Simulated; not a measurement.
# Ba2O6NaOs, PBE: a self-consistent calculation at fixed positions

Program: an electronic-structure code (development build), plane waves with its own PAW datasets. The cell is strained, with displaced atoms. It was generated, and needn't be a real material.

## Input

Lengths are in Å, energies in eV and positions fractional. Keys for the starting density, mixing and convergence are left out.

```yaml
crystal:
  lattice:
    - [-0.17818, 4.129254, 4.131703]
    - [3.891679, -0.053944, 4.007468]
    - [3.941913, 4.055253, -0.104179]
  atoms:
    - { symbol: Ba, position: [0.262672, 0.218255, 0.25327] }
    - { symbol: Ba, position: [0.73404, 0.75052, 0.745204] }
    - { symbol: O, position: [0.776062, 0.218009, 0.20958] }
    - { symbol: O, position: [0.213146, 0.786717, 0.227492] }
    - { symbol: O, position: [0.227789, 0.752203, 0.773869] }
    - { symbol: O, position: [0.785249, 0.216878, 0.782027] }
    - { symbol: O, position: [0.247611, 0.203738, 0.789909] }
    - { symbol: O, position: [0.755058, 0.790028, 0.252109] }
    - { symbol: Na, position: [0.508228, 0.506276, 0.51155] }
    - { symbol: Os, position: [0.008205, 0.968902, 0.002784] }
kpoints:
  mp_grid: { grid: [4, 4, 4], shift: [0.5, 0.0, 0.0] }
magnetization:
  spin_polarized: false
scf:
  occupations: { method: fermi_dirac }
  lower_state_search: "off"
hamiltonian:
  pseudopotentials: { kind: paw }
  xc: pbe
basis:
  ecutwfc: 420
```

## Result

- Free energy: -28178.4068 eV per cell, -2817.8407 eV per atom (its zero depends on the PAW datasets)
- Energy extrapolated to zero smearing: -28178.3238 eV per cell
- Valence electrons: 81
- k-points at the start of the run: 32
- Spin: not polarised

Electrons near each atom are the smooth valence density's integral over a sphere (radii in Å: Ba 1.40, O 0.95, Na 1.40, Os 1.40). The spheres may overlap, only waves up to 11 Å⁻¹ are summed, and the values aren't ionic charges.

| Atom | Electrons |
|---|---|
| Ba 1 | 7.40 |
| Ba 2 | 7.40 |
| O 3 | 5.77 |
| O 4 | 5.81 |
| O 5 | 5.80 |
| O 6 | 5.76 |
| O 7 | 5.69 |
| O 8 | 5.79 |
| Na 9 | 8.75 |
| Os 10 | 16.90 |

Long-wave Fourier components of the smooth valence density, as the integral over the cell of the density times exp(-iG·r), in electrons:

| h k l | d, Å | Re | Im |
|---|---|---|---|
| 1 0 0 | 4.858 | 7.68 | -0.23 |
| 0 0 1 | 4.742 | 9.36 | 0.26 |
| 0 1 0 | 4.663 | 11.7 | 2.74 |
| 1 1 1 | 4.580 | 9.81 | 2.60 |
| 1 0 1 | 4.118 | 19.0 | -2.67 |
| 1 1 0 | 4.117 | 18.6 | 0.42 |
| 0 1 1 | 4.000 | 18.6 | -2.95 |
| 1 0 -1 | 2.953 | 13.7 | -0.36 |
| 2 1 1 | 2.916 | 13.4 | 2.47 |
| 1 -1 0 | 2.915 | 13.3 | -2.21 |
| 0 1 -1 | 2.906 | 13.8 | 1.57 |
| 1 1 2 | 2.825 | 12.9 | -3.06 |
| 1 2 1 | 2.792 | 12.6 | 1.03 |
| 2 1 0 | 2.526 | 2.38 | 1.72 |

This state isn't known to be the ground state.
